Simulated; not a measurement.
# SrF12Pb2, a composed functional: a self-consistent calculation at fixed positions

Program: an electronic-structure code (development build), plane waves with its own PAW datasets. The cell is a crystal's, with a point defect. It was generated, and needn't be a real material.

## Input

Lengths are in Å, energies in eV and positions fractional. Keys for the starting density, mixing and convergence are left out.

```yaml
crystal:
  lattice:
    - [5.121286, -0.075948, -0.059192]
    - [-0.075948, 5.070413, 0.0413]
    - [-0.101796, 0.071027, 8.868719]
  atoms:
    - { symbol: Sr, position: [0.009833, 0.999429, 0.994905] }
    - { symbol: F, position: [0.176735, 0.198889, 0.249355] }
    - { symbol: F, position: [0.793943, 0.19128, 0.733932] }
    - { symbol: F, position: [0.797706, 0.800019, 0.248129] }
    - { symbol: F, position: [0.208599, 0.80416, 0.747581] }
    - { symbol: F, position: [0.801225, 0.839515, 0.735559] }
    - { symbol: F, position: [0.185369, 0.808436, 0.241792] }
    - { symbol: F, position: [0.202361, 0.195374, 0.750134] }
    - { symbol: F, position: [0.786894, 0.210407, 0.263657] }
    - { symbol: F, position: [0.994233, 0.490667, 0.49725] }
    - { symbol: F, position: [0.50714, 0.029505, 0.000287] }
    - { symbol: F, position: [0.498474, 0.506075, 0.015845] }
    - { symbol: F, position: [0.496853, 0.489089, 0.498698] }
    - { symbol: Pb, position: [0.495315, 0.483847, 0.236151] }
    - { symbol: Pb, position: [0.486281, 0.468209, 0.741448] }
kpoints:
  mp_grid: { grid: [4, 4, 2], shift: [0.5, 0.5, 0.5] }
magnetization:
  spin_polarized: false
scf:
  occupations: { method: fermi_dirac }
  lower_state_search: "off"
hamiltonian:
  pseudopotentials: { kind: paw }
  xc: { exchange: r2scan, correlation: pbe }
total_charge: 1
basis:
  ecutwfc: 500
```

## Result

- Free energy: -37101.1762 eV per cell, -2473.4117 eV per atom (its zero depends on the PAW datasets)
- Energy extrapolated to zero smearing: -37100.9264 eV per cell
- Valence electrons: 121
- k-points at the start of the run: 16
- Spin: not polarised

Electrons near each atom are the smooth valence density's integral over a sphere (radii in Å: Sr 1.40, F 0.96, Pb 1.40). The spheres may overlap, only waves up to 11 Å⁻¹ are summed, and the values aren't ionic charges.

| Atom | Electrons |
|---|---|
| Sr 1 | 7.93 |
| F 2 | 6.61 |
| F 3 | 6.59 |
| F 4 | 6.58 |
| F 5 | 6.58 |
| F 6 | 6.53 |
| F 7 | 6.56 |
| F 8 | 6.71 |
| F 9 | 6.62 |
| F 10 | 6.38 |
| F 11 | 6.65 |
| F 12 | 6.76 |
| F 13 | 6.66 |
| Pb 14 | 11.90 |
| Pb 15 | 11.79 |

Long-wave Fourier components of the smooth valence density, as its integral over the cell times exp(-iG·r), in electrons:

| h k l | d, Å | Re | Im |
|---|---|---|---|
| 0 0 1 | 8.866 | 7.44 | -0.64 |
| 1 0 0 | 5.119 | -10.9 | -0.75 |
| 0 1 0 | 5.068 | -8.32 | -5.62 |
| 1 0 -1 | 4.477 | -8.52 | -1.49 |
| 0 0 2 | 4.433 | -37.4 | -5.60 |
| 0 1 1 | 4.430 | 19.5 | 3.93 |
| 1 0 1 | 4.390 | -5.46 | -2.72 |
| 0 1 -1 | 4.371 | 16.9 | -2.38 |
| 1 -1 0 | 3.656 | 27.2 | -1.85 |
| 1 1 0 | 3.549 | 28.1 | 4.95 |
| 1 -1 -1 | 3.413 | 7.26 | -0.94 |
| 1 0 -2 | 3.389 | -4.86 | -2.45 |
| 0 1 2 | 3.363 | -4.43 | 3.93 |
| 1 -1 1 | 3.348 | 4.41 | -2.19 |

This state isn't known to be the ground state.
